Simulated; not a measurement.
# Y2Ge2K2S8, a composed functional: a self-consistent calculation at fixed positions

Program: an electronic-structure code (development build), plane waves with its own PAW datasets. The cell is a known structure type with other elements put in, at an estimated volume, with no exact symmetry. It was generated, and needn't be a real material.

## Input

Lengths are in Å, energies in eV and positions fractional. Keys for the starting density, mixing and convergence are left out.

```yaml
crystal:
  lattice:
    - [6.53291198, -0.00589049, 0.00729381]
    - [-0.00608577, 6.68166468, 0.02611264]
    - [-2.70556846, 0.03463979, 8.17929317]
  atoms:
    - { symbol: "Y", position: [0.238954, 0.489595, 0.548248] }
    - { symbol: "Y", position: [0.791329, 0.98191, 0.458163] }
    - { symbol: Ge, position: [0.78105, 0.48909, 0.671238] }
    - { symbol: Ge, position: [0.222441, 0.014777, 0.322946] }
    - { symbol: K, position: [0.247155, 0.505192, 0.065986] }
    - { symbol: K, position: [0.727445, 0.001929, 0.935377] }
    - { symbol: S, position: [0.592741, 0.510857, 0.843875] }
    - { symbol: S, position: [0.416832, 0.034161, 0.172396] }
    - { symbol: S, position: [0.019187, 0.769244, 0.697585] }
    - { symbol: S, position: [0.936054, 0.272814, 0.271176] }
    - { symbol: S, position: [0.986685, 0.232496, 0.692798] }
    - { symbol: S, position: [0.005982, 0.738507, 0.304399] }
    - { symbol: S, position: [0.570576, 0.602044, 0.40649] }
    - { symbol: S, position: [0.425643, 0.095221, 0.57071] }
kpoints:
  mp_grid: { grid: [3, 3, 3], shift: [0.5, 0.0, 0.0] }
magnetization:
  spin_polarized: false
scf:
  occupations: { method: gaussian, width: 0.0126 }
  lower_state_search: "off"
hamiltonian:
  pseudopotentials: { kind: paw }
  xc: { exchange: r2scan, correlation: pbe }
basis:
  ecutwfc: 500
```

## Result

- Free energy: -26675.4786 eV per cell, -1905.3913 eV per atom (its zero depends on the PAW datasets)
- Energy extrapolated to zero smearing: -26675.4786 eV per cell
- Valence electrons: 116
- k-points at the start of the run: 14
- Spin: not polarised

Electrons near each atom are the smooth valence density's integral over a sphere (radii in Å: Y 1.40, Ge 1.40, K 1.40, S 1.32). The spheres may overlap, only waves up to 11 Å⁻¹ are summed, and the values aren't ionic charges.

| Atom | Electrons |
|---|---|
| Y 1 | 8.67 |
| Y 2 | 8.82 |
| Ge 3 | 13.21 |
| Ge 4 | 13.34 |
| K 5 | 7.81 |
| K 6 | 7.80 |
| S 7 | 5.37 |
| S 8 | 5.49 |
| S 9 | 5.44 |
| S 10 | 5.31 |
| S 11 | 5.51 |
| S 12 | 5.43 |
| S 13 | 5.34 |
| S 14 | 5.44 |

Long-wave Fourier components of the smooth valence density, as the integral over the cell of the density times exp(-iG·r), in electrons:

| h k l | d, Å | Re | Im |
|---|---|---|---|
| 0 0 1 | 8.182 | -25.7 | -1.24 |
| 0 1 0 | 6.681 | 0.08 | -1.98 |
| 1 0 0 | 6.205 | 8.50 | 1.39 |
| 1 0 -1 | 5.915 | 15.3 | -0.16 |
| 0 1 1 | 5.195 | 0.81 | -22.6 |
| 0 1 -1 | 5.155 | -2.04 | 21.6 |
| 1 1 0 | 4.548 | -1.33 | -1.85 |
| 1 -1 0 | 4.545 | 1.47 | -3.11 |
| 1 -1 -1 | 4.440 | -4.82 | 10.2 |
| 1 1 -1 | 4.418 | 2.74 | 6.99 |
| 1 0 1 | 4.334 | -27.9 | 0.34 |
| 0 0 2 | 4.091 | -5.25 | -1.46 |
| 1 0 -2 | 4.047 | -8.14 | 2.13 |
| 1 1 1 | 3.644 | -0.75 | 8.81 |

This state isn't known to be the ground state.
